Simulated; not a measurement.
# CaOCN, PBE: a self-consistent calculation at fixed positions

Program: an electronic-structure code (development build), plane waves with its own PAW datasets. The cell is a known structure type with other elements put in, then strained and with its atoms displaced. It was generated, and needn't be a real material.

## Input

Lengths are in Å, energies in eV and positions fractional. Keys for the starting density, mixing and convergence are left out.

```yaml
crystal:
  lattice:
    - [1.260742, -3.438323, 0.076004]
    - [0.029782, 2.005923, -3.185025]
    - [4.539833, 3.425557, -0.137382]
  atoms:
    - { symbol: Ca, position: [0.510989, 0.520773, 0.499479] }
    - { symbol: O, position: [0.928238, 0.086963, 0.720982] }
    - { symbol: C, position: [0.010282, 0.018026, 0.976074] }
    - { symbol: "N", position: [0.054907, 0.906711, 0.20431] }
kpoints:
  mp_grid: { grid: [6, 6, 4], shift: [0.0, 0.0, 0.0] }
magnetization:
  spin_polarized: false
scf:
  occupations: { method: fermi_dirac }
  lower_state_search: "off"
hamiltonian:
  pseudopotentials: { kind: paw }
  xc: pbe
basis:
  ecutwfc: 420
```

## Result

- Free energy: -3019.5857 eV per cell, -754.8964 eV per atom (its zero depends on the PAW datasets)
- Energy extrapolated to zero smearing: -3019.5444 eV per cell
- Valence electrons: 25
- k-points at the start of the run: 76
- Spin: not polarised

Electrons near each atom are the smooth valence density's integral over a sphere (radii in Å: Ca 1.40, O 0.95, C 1.06, N 1.02). The spheres may overlap, only waves up to 11 Å⁻¹ are summed, and the values aren't ionic charges.

| Atom | Electrons |
|---|---|
| Ca 1 | 8.51 |
| O 2 | 5.83 |
| C 3 | 4.95 |
| N 4 | 5.29 |

Long-wave Fourier components of the smooth valence density, as its integral over the cell times exp(-iG·r), in electrons:

| h k l | d, Å | Re | Im |
|---|---|---|---|
| 0 0 1 | 5.282 | -4.41 | 1.49 |
| 1 -1 -1 | 3.156 | 3.04 | -2.46 |
| 0 1 0 | 3.131 | 3.23 | 0.08 |
| 1 0 0 | 3.109 | 3.81 | 1.03 |
| 0 1 1 | 3.033 | 12.0 | 1.25 |
| 1 -1 0 | 3.006 | 12.2 | 1.41 |
| 1 0 -1 | 2.859 | 10.4 | -2.29 |
| 0 0 2 | 2.641 | 0.48 | -2.67 |
| 1 0 1 | 2.530 | 4.05 | -0.02 |
| 1 -1 -2 | 2.486 | 3.05 | 0.52 |
| 0 1 -1 | 2.447 | 2.80 | -1.18 |
| 0 1 2 | 2.312 | -7.51 | -1.03 |
| 1 -1 1 | 2.279 | -7.74 | -0.72 |
| 1 0 -2 | 2.167 | -7.60 | 1.47 |

This state isn't known to be the ground state.
